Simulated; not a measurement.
# Au2In2Ca, HSE06: a self-consistent calculation at fixed positions

Program: an electronic-structure code (development build), plane waves with its own PAW datasets. The cell is a known structure type with other elements put in, then strained and with its atoms displaced. It was generated, and needn't be a real material.

## Input

Lengths are in Å, energies in eV and positions fractional. Keys for the starting density, mixing and convergence are left out.

```yaml
crystal:
  lattice:
    - [-0.053642, 4.494258, 0.006913]
    - [4.522426, -0.053642, -0.040547]
    - [2.285567, 2.211583, -5.732686]
  atoms:
    - { symbol: Au, position: [0.770256, 0.235559, 0.484773] }
    - { symbol: Au, position: [0.207766, 0.70439, 0.531859] }
    - { symbol: In, position: [0.411454, 0.428925, 0.231504] }
    - { symbol: In, position: [0.574358, 0.602522, 0.749539] }
    - { symbol: Ca, position: [0.030473, 0.035064, 0.982206] }
kpoints:
  mp_grid: { grid: [3, 3, 2], shift: [0, 0, 0] }
magnetization:
  spin_polarized: false
scf:
  occupations: { method: gaussian, width: 0.1205 }
hamiltonian:
  pseudopotentials: { kind: paw }
  xc: hse06
basis:
  ecutwfc: 420
```

## Result

The hybrid ran on the mesh above. Its free energy and density were then corrected to a 4×4×3 mesh, by adding the change that a PBE run showed between the two meshes.

- Free energy: -39327.1065 eV per cell, -7865.4213 eV per atom (its zero depends on the PAW datasets)
- Valence electrons: 74
- k-points at the start of the run: 10
- Spin: not polarised

Electrons near each atom are the smooth valence density's integral over a sphere (radii in Å: Au 1.40, In 1.40, Ca 1.40). The spheres may overlap, only waves up to 11 Å⁻¹ are summed, and the values aren't ionic charges.

| Atom | Electrons |
|---|---|
| Au 1 | 17.94 |
| Au 2 | 18.01 |
| In 3 | 11.62 |
| In 4 | 11.75 |
| Ca 5 | 8.32 |

Long-wave Fourier components of the smooth valence density, as its integral over the cell times exp(-iG·r), in electrons:

| h k l | d, Å | Re | Im |
|---|---|---|---|
| 0 0 1 | 5.715 | -23.3 | 2.70 |
| 0 1 1 | 4.230 | -5.39 | -0.56 |
| 1 0 0 | 4.186 | -4.10 | -1.69 |
| 0 1 0 | 4.179 | -12.3 | -0.48 |
| 1 0 1 | 4.178 | -4.67 | -1.66 |
| 1 -1 0 | 3.225 | -2.94 | 5.46 |
| 1 1 1 | 3.150 | -4.12 | -6.58 |
| 0 1 2 | 2.939 | 21.6 | 0.62 |
| 1 0 -1 | 2.910 | 3.87 | -2.66 |
| 1 0 2 | 2.902 | 14.7 | 2.19 |
| 0 1 -1 | 2.888 | 17.1 | -1.51 |
| 0 0 2 | 2.858 | 12.2 | -2.76 |
| 1 -1 -1 | 2.827 | 28.0 | -1.81 |
| 1 -1 1 | 2.792 | 27.0 | -2.96 |

This state isn't known to be the ground state.
